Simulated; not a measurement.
# Er2Li4, r2SCAN: a self-consistent calculation at fixed positions

Program: an electronic-structure code (development build), plane waves with its own PAW datasets. The cell is a known structure type with other elements put in, at an estimated volume. It was generated, and needn't be a real material.

## Input

Lengths are in Å, energies in eV and positions fractional. Keys for the starting density, mixing and convergence are left out.

```yaml
crystal:
  lattice:
    - [2.763346, 2.763346, 5.52669199]
    - [5.52669199, 2.763346, 2.763346]
    - [2.763346, 5.52669199, 2.763346]
  atoms:
    - { symbol: Er, position: [0.0, 0.0, 0.0], spin: 3.0 }
    - { symbol: Er, position: [0.5, 0.5, 0.5], spin: -3.0 }
    - { symbol: Li, position: [0.125, 0.125, 0.125] }
    - { symbol: Li, position: [0.625, 0.625, 0.625] }
    - { symbol: Li, position: [0.375, 0.375, 0.375] }
    - { symbol: Li, position: [0.875, 0.875, 0.875] }
kpoints:
  mp_grid: { grid: [5, 5, 5], shift: [0.0, 0.0, 0.0] }
magnetization:
  spin_polarized: true
scf:
  occupations: { method: fermi_dirac }
hamiltonian:
  pseudopotentials: { kind: paw }
  xc: r2scan
basis:
  ecutwfc: 500
```

## Result

- Free energy: -25009.1586 eV per cell, -4168.1931 eV per atom (its zero depends on the PAW datasets)
- Energy extrapolated to zero smearing: -25009.0902 eV per cell
- Valence electrons: 56
- k-points at the start of the run: 19
- Spin: collinear
- Total spin moment of the cell: about 9.8 μB

Electrons near each atom are the smooth valence density's integral over a sphere (radii in Å: Er 1.40, Li 1.40). The spheres may overlap, only waves up to 11 Å⁻¹ are summed, and the values aren't ionic charges. The spin moments are the program's own, from other spheres that don't overlap.

| Atom | Electrons | Spin moment, μB |
|---|---|---|
| Er 1 | 20.30 | 3.31 |
| Er 2 | 20.30 | 3.31 |
| Li 3 | 3.56 | 0.26 |
| Li 4 | 3.56 | 0.26 |
| Li 5 | 3.56 | 0.26 |
| Li 6 | 3.56 | 0.26 |

Long-wave Fourier components of the smooth valence density, as its integral over the cell times exp(-iG·r), in electrons:

| h k l | d, Å | Re | Im |
|---|---|---|---|
| 2 2 2 | 3.191 | 29.8 | 0.00 |
| 1 1 0 | 3.191 | 29.8 | 0.00 |
| 0 1 1 | 3.191 | 29.8 | 0.00 |
| 1 0 1 | 3.191 | 29.8 | 0.00 |
| 1 2 1 | 2.763 | 20.3 | 0.00 |
| 1 1 2 | 2.763 | 20.3 | 0.00 |
| 2 1 1 | 2.763 | 20.3 | 0.00 |
| 3 3 2 | 1.954 | 25.5 | 0.00 |
| 2 3 3 | 1.954 | 25.5 | 0.00 |
| 3 2 3 | 1.954 | 25.5 | 0.00 |
| 0 1 -1 | 1.954 | 25.5 | 0.00 |
| 1 -1 0 | 1.954 | 25.5 | 0.00 |
| 1 0 -1 | 1.954 | 25.5 | 0.00 |
| 3 4 3 | 1.666 | 15.7 | 0.00 |

This state isn't known to be the ground state. An open f shell has many self-consistent states, and a run often ends in a higher one.
